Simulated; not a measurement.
# Hg2W2F8, LDA: a self-consistent calculation at fixed positions

Program: an electronic-structure code (development build), plane waves with its own PAW datasets. The cell is a known structure type with other elements put in, then strained and with its atoms displaced. It was generated, and needn't be a real material.

## Input

Lengths are in Å, energies in eV and positions fractional. Keys for the starting density, mixing and convergence are left out.

```yaml
crystal:
  lattice:
    - [-0.148132, 6.265472, -0.143026]
    - [5.961295, -3.272684, 0.002461]
    - [2.156009, 0.062714, -5.292429]
  atoms:
    - { symbol: Hg, position: [0.487972, 0.494354, 0.991164] }
    - { symbol: Hg, position: [0.981538, 0.492652, 0.486725] }
    - { symbol: W, position: [0.201237, 0.002679, 0.723387] }
    - { symbol: W, position: [0.823849, 0.015494, 0.257029] }
    - { symbol: F, position: [0.226082, 0.188531, 0.989421] }
    - { symbol: F, position: [0.995182, 0.806715, 0.545449] }
    - { symbol: F, position: [0.80636, 0.797585, 0.020763] }
    - { symbol: F, position: [0.001782, 0.1764, 0.485947] }
    - { symbol: F, position: [0.509643, 0.230275, 0.527722] }
    - { symbol: F, position: [0.254224, 0.75375, 0.96416] }
    - { symbol: F, position: [0.526606, 0.758804, 0.479611] }
    - { symbol: F, position: [0.757701, 0.250803, 0.023855] }
kpoints:
  mp_grid: { grid: [4, 4, 4], shift: [0.5, 0.5, 0.0] }
magnetization:
  spin_polarized: false
scf:
  occupations: { method: fermi_dirac, width: 0.0789 }
  lower_state_search: "off"
hamiltonian:
  pseudopotentials: { kind: paw }
  xc: lda
basis:
  ecutwfc: 420
```

## Result

- Free energy: -53644.5781 eV per cell, -4470.3815 eV per atom (its zero depends on the PAW datasets)
- Energy extrapolated to zero smearing: -53644.3938 eV per cell
- Valence electrons: 124
- k-points at the start of the run: 32
- Spin: not polarised

Electrons near each atom are the smooth valence density's integral over a sphere (radii in Å: Hg 1.40, W 1.40, F 0.96). The spheres may overlap, only waves up to 11 Å⁻¹ are summed, and the values aren't ionic charges.

| Atom | Electrons |
|---|---|
| Hg 1 | 18.81 |
| Hg 2 | 18.62 |
| W 3 | 12.89 |
| W 4 | 12.70 |
| F 5 | 6.75 |
| F 6 | 6.74 |
| F 7 | 6.66 |
| F 8 | 6.72 |
| F 9 | 6.77 |
| F 10 | 6.64 |
| F 11 | 6.72 |
| F 12 | 6.65 |

Long-wave Fourier components of the smooth valence density, as its integral over the cell times exp(-iG·r), in electrons:

| h k l | d, Å | Re | Im |
|---|---|---|---|
| 1 -1 0 | 5.566 | 12.0 | -2.37 |
| 0 1 0 | 5.419 | -1.53 | -2.05 |
| 1 0 0 | 5.280 | 11.6 | 1.29 |
| 0 0 1 | 5.263 | -2.10 | 0.96 |
| 0 1 1 | 4.830 | -6.15 | 1.00 |
| 1 0 1 | 4.242 | -6.99 | -6.55 |
| 1 -1 -1 | 4.172 | 3.85 | 0.20 |
| 1 -1 1 | 3.551 | 42.5 | 1.87 |
| 1 0 -1 | 3.364 | -42.9 | -0.71 |
| 1 -2 -1 | 3.250 | -39.8 | 2.66 |
| 1 -2 0 | 3.214 | 12.5 | -1.72 |
| 0 1 -1 | 3.203 | -1.16 | -0.53 |
| 1 1 1 | 3.163 | 35.2 | 5.21 |
| 2 -1 0 | 3.128 | -30.8 | -3.31 |

This state isn't known to be the ground state.
